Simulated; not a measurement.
# Mn2BrO3, a composed functional: a self-consistent calculation at fixed positions

Program: an electronic-structure code (development build), plane waves with its own PAW datasets. The cell is a known structure type with other elements put in, at an estimated volume. It was generated, and needn't be a real material.

## Input

Lengths are in Å, energies in eV and positions fractional. Keys for the starting density, mixing and convergence are left out.

```yaml
crystal:
  lattice:
    - [2.8505744, 4.93733838, 0.0]
    - [-2.8505744, 4.93733838, 0.0]
    - [0.0, 0.0, 3.83362334]
  atoms:
    - { symbol: Mn, position: [0.3333, 0.3334, 0.5] }
    - { symbol: Mn, position: [0.6666, 0.6667, 0.5] }
    - { symbol: Br, position: [0.0, 0.0, 0.0] }
    - { symbol: O, position: [0.5, 0.5, 0.0] }
    - { symbol: O, position: [0.5, 0.0, 0.0] }
    - { symbol: O, position: [0.0, 0.5, 0.0] }
kpoints:
  mp_grid: { grid: [4, 4, 5], shift: [0.0, 0.0, 0.5] }
magnetization:
  spin_polarized: false
scf:
  occupations: { method: cold, width: 0.1818 }
  lower_state_search: "off"
hamiltonian:
  pseudopotentials: { kind: paw }
  xc: { exchange: rpbe, correlation: pbe }
basis:
  ecutwfc: 420
```

## Result

- Free energy: -12289.7974 eV per cell, -2048.2996 eV per atom (its zero depends on the PAW datasets)
- Energy extrapolated to zero smearing: -12289.7799 eV per cell
- Valence electrons: 55
- k-points at the start of the run: 21
- Spin: not polarised

Electrons near each atom are the smooth valence density's integral over a sphere (radii in Å: Mn 1.40, Br 1.40, O 0.95). The spheres may overlap, only waves up to 11 Å⁻¹ are summed, and the values aren't ionic charges.

| Atom | Electrons |
|---|---|
| Mn 1 | 13.53 |
| Mn 2 | 13.53 |
| Br 3 | 5.75 |
| O 4 | 5.31 |
| O 5 | 5.31 |
| O 6 | 5.31 |

Long-wave Fourier components of the smooth valence density, as its integral over the cell times exp(-iG·r), in electrons:

| h k l | d, Å | Re | Im |
|---|---|---|---|
| 0 1 0 | 4.937 | -13.0 | 0.00 |
| 1 0 0 | 4.937 | -13.0 | 0.00 |
| 1 1 0 | 4.937 | -13.0 | 0.00 |
| 0 0 1 | 3.834 | -4.09 | 0.00 |
| 0 1 1 | 3.028 | 8.68 | 0.00 |
| 0 1 -1 | 3.028 | 8.68 | 0.00 |
| 1 0 1 | 3.028 | 8.68 | 0.00 |
| 1 0 -1 | 3.028 | 8.68 | 0.00 |
| 1 1 1 | 3.028 | 8.68 | 0.00 |
| 1 1 -1 | 3.028 | 8.68 | 0.00 |
| 1 -1 0 | 2.851 | 18.2 | 0.01 |
| 1 2 0 | 2.851 | 18.2 | -0.01 |
| 2 1 0 | 2.851 | 18.2 | 0.01 |
| 0 2 0 | 2.469 | 4.05 | 0.01 |

This state isn't known to be the ground state.
